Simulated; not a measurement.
# LaS2Cs, r2SCAN: a self-consistent calculation at fixed positions

Program: an electronic-structure code (development build), plane waves with its own PAW datasets. The cell is a known structure type with other elements put in, at an estimated volume. It was generated, and needn't be a real material.

## Input

Lengths are in Å, energies in eV and positions fractional. Keys for the starting density, mixing and convergence are left out.

```yaml
crystal:
  lattice:
    - [2.082881, 3.607651, 0.0]
    - [-2.082881, 3.607651, 0.0]
    - [-2.082881, 1.202547, 7.78494]
  atoms:
    - { symbol: La, position: [0.5, 0.0, 0.5] }
    - { symbol: S, position: [0.2315, 0.537, 0.6945] }
    - { symbol: S, position: [0.7685, 0.463, 0.3055] }
    - { symbol: Cs, position: [0.0, 0.0, 0.0] }
kpoints:
  mp_grid: { grid: [5, 5, 3], shift: [0.0, 0.0, 0.0] }
magnetization:
  spin_polarized: false
scf:
  occupations: { method: fermi_dirac, width: 0.0435 }
  lower_state_search: "off"
hamiltonian:
  pseudopotentials: { kind: paw }
  xc: r2scan
basis:
  ecutwfc: 500
```

## Result

- Free energy: -13770.6872 eV per cell, -3442.6718 eV per atom (its zero depends on the PAW datasets)
- Energy extrapolated to zero smearing: -13770.6872 eV per cell
- Valence electrons: 32
- k-points at the start of the run: 24
- Spin: not polarised

Electrons near each atom are the smooth valence density's integral over a sphere (radii in Å: La 1.40, S 1.32, Cs 1.40). The spheres may overlap, only waves up to 11 Å⁻¹ are summed, and the values aren't ionic charges.

| Atom | Electrons |
|---|---|
| La 1 | 8.20 |
| S 2 | 5.44 |
| S 3 | 5.44 |
| Cs 4 | 6.72 |

Long-wave Fourier components of the smooth valence density, as its integral over the cell times exp(-iG·r), in electrons:

| h k l | d, Å | Re | Im |
|---|---|---|---|
| 0 0 1 | 7.785 | -5.48 | 0.00 |
| 0 0 2 | 3.893 | 4.30 | 0.00 |
| 1 1 0 | 3.565 | -0.24 | 0.00 |
| 1 0 0 | 3.565 | -0.24 | 0.00 |
| 0 1 1 | 3.565 | -0.24 | 0.00 |
| 1 0 -1 | 3.447 | 2.23 | 0.00 |
| 1 1 1 | 3.447 | 2.23 | 0.00 |
| 0 1 0 | 3.447 | 2.23 | 0.00 |
| 1 0 1 | 3.069 | 12.4 | 0.00 |
| 1 1 -1 | 3.069 | 12.4 | 0.00 |
| 0 1 2 | 3.069 | 12.4 | 0.00 |
| 1 0 -2 | 2.855 | 1.72 | 0.00 |
| 1 1 2 | 2.855 | 1.72 | 0.00 |
| 0 1 -1 | 2.855 | 1.72 | 0.00 |

This state isn't known to be the ground state.
